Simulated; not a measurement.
# K2PtS2, BLYP: a self-consistent calculation at fixed positions

Program: an electronic-structure code (development build), plane waves with its own PAW datasets. The cell is strained, with displaced atoms. It was generated, and needn't be a real material.

## Input

Lengths are in Å, energies in eV and positions fractional. Keys for the starting density, mixing and convergence are left out.

```yaml
crystal:
  lattice:
    - [-0.064259, 0.098254, 3.641354]
    - [4.696062, -3.484002, 1.639933]
    - [4.894014, 3.660937, -1.807651]
  atoms:
    - { symbol: K, position: [0.555205, 0.690931, 0.691389] }
    - { symbol: K, position: [0.487578, 0.30661, 0.292374] }
    - { symbol: Pt, position: [0.005645, 0.049462, 0.045986] }
    - { symbol: S, position: [0.700985, 0.790263, 0.222747] }
    - { symbol: S, position: [0.359046, 0.213089, 0.79179] }
kpoints:
  mp_grid: { grid: [5, 3, 3], shift: [0.0, 0.5, 0.0] }
magnetization:
  spin_polarized: false
scf:
  occupations: { method: gaussian, width: 0.0637 }
  lower_state_search: "off"
hamiltonian:
  pseudopotentials: { kind: paw }
  xc: blyp
basis:
  ecutwfc: 420
```

## Result

- Free energy: -17453.6931 eV per cell, -3490.7386 eV per atom (its zero depends on the PAW datasets)
- Energy extrapolated to zero smearing: -17453.6931 eV per cell
- Valence electrons: 48
- k-points at the start of the run: 23
- Spin: not polarised

Electrons near each atom are the smooth valence density's integral over a sphere (radii in Å: K 1.40, Pt 1.40, S 1.32). The spheres may overlap, only waves up to 11 Å⁻¹ are summed, and the values aren't ionic charges.

| Atom | Electrons |
|---|---|
| K 1 | 7.84 |
| K 2 | 7.90 |
| Pt 3 | 17.08 |
| S 4 | 5.38 |
| S 5 | 5.41 |

Long-wave Fourier components of the smooth valence density, as the integral over the cell of the density times exp(-iG·r), in electrons:

| h k l | d, Å | Re | Im |
|---|---|---|---|
| 0 0 1 | 5.881 | 12.5 | -4.81 |
| 0 1 0 | 5.668 | 11.8 | -4.81 |
| 0 1 1 | 4.790 | 10.3 | -9.42 |
| 0 1 -1 | 3.616 | 18.0 | -1.01 |
| 1 0 -1 | 3.441 | 11.1 | 2.99 |
| 1 1 0 | 3.358 | 6.80 | -3.10 |
| 1 0 0 | 3.322 | -1.69 | 1.57 |
| 1 1 -1 | 3.179 | 1.48 | 1.12 |
| 0 1 2 | 2.964 | 15.9 | -7.32 |
| 0 0 2 | 2.941 | -3.68 | -6.19 |
| 0 2 1 | 2.881 | 15.9 | -7.59 |
| 0 2 0 | 2.834 | -3.02 | -5.96 |
| 1 -1 -1 | 2.750 | 12.0 | 4.56 |
| 1 0 -2 | 2.711 | 14.7 | 3.67 |

This state isn't known to be the ground state.
